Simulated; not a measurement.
# KYbSe2, RPBE +U with spin-orbit coupling: a self-consistent calculation at fixed positions

Program: an electronic-structure code (development build), plane waves with its own PAW datasets. The cell matches entry 8100307 of the Crystallography Open Database, at 1.000 times its volume per atom.

## Input

Lengths are in Å, energies in eV and positions fractional. Keys for the starting density, mixing and convergence are left out.

```yaml
crystal:
  lattice:
    - [2.055635, -3.560464, 0.0]
    - [-2.055635, 1.186818, 7.566167]
    - [-2.055635, -3.560464, 0.0]
  atoms:
    - { symbol: K, position: [0.0, 0.5, 0.5] }
    - { symbol: Yb, position: [0.0, 0.0, 0.0] }
    - { symbol: Se, position: [0.5306, 0.7959, 0.7347] }
    - { symbol: Se, position: [0.4694, 0.2041, 0.2653] }
kpoints:
  mp_grid: { grid: [5, 3, 5], shift: [0.0, 0.0, 0.0] }
magnetization:
  noncollinear: true
  spin_orbit: true
scf:
  occupations: { method: fermi_dirac }
hamiltonian:
  pseudopotentials: { kind: paw_fr }
  xc: rpbe
  hubbard:
    projectors: all-electron-ortho-atomic
    sites: [{ species: Yb, l: f, u_eff: 4.74 }]
basis:
  ecutwfc: 420
```

## Result

- Free energy: -26320.7496 eV per cell, -6580.1874 eV per atom (its zero depends on the PAW datasets)
- Energy extrapolated to zero smearing: -26320.6863 eV per cell
- Valence electrons: 65
- k-points at the start of the run: 24
- Spin: spinor wavefunctions, with every site's spin moment under 0.01 μB

Electrons near each atom are the smooth valence density's integral over a sphere (radii in Å: K 1.40, Yb 1.40, Se 1.40). The spheres may overlap, only waves up to 11 Å⁻¹ are summed, and the values aren't ionic charges.

| Atom | Electrons |
|---|---|
| K 1 | 7.88 |
| Yb 2 | 22.02 |
| Se 3 | 15.09 |
| Se 4 | 15.09 |

Eigenvalues of the Hubbard occupation matrices (spin and orbital together):

- Yb 2 4f: 0.83 0.83 0.99 0.99 0.99 0.99 1.00 1.00 1.00 1.00 1.00 1.00 1.00 1.00

Long-wave Fourier components of the smooth valence density, as its integral over the cell times exp(-iG·r), in electrons:

| h k l | d, Å | Re | Im |
|---|---|---|---|
| 0 1 0 | 7.566 | 22.8 | 0.00 |
| 0 2 0 | 3.783 | 3.50 | 0.00 |
| 1 0 1 | 3.518 | 9.77 | 0.00 |
| 0 0 1 | 3.518 | 9.77 | 0.00 |
| 1 -1 0 | 3.518 | 9.77 | 0.00 |
| 0 1 -1 | 3.016 | 41.9 | 0.00 |
| 1 1 1 | 3.016 | 41.9 | 0.00 |
| 1 -2 0 | 3.016 | 41.9 | 0.00 |
| 1 -2 1 | 2.802 | 1.39 | 0.00 |
| 1 1 0 | 2.802 | 1.39 | 0.00 |
| 0 2 1 | 2.802 | 1.39 | 0.00 |
| 0 3 0 | 2.522 | -4.10 | 0.00 |
| 0 2 -1 | 2.397 | 21.6 | 0.00 |
| 1 2 1 | 2.397 | 21.6 | 0.00 |

This state isn't known to be the ground state.
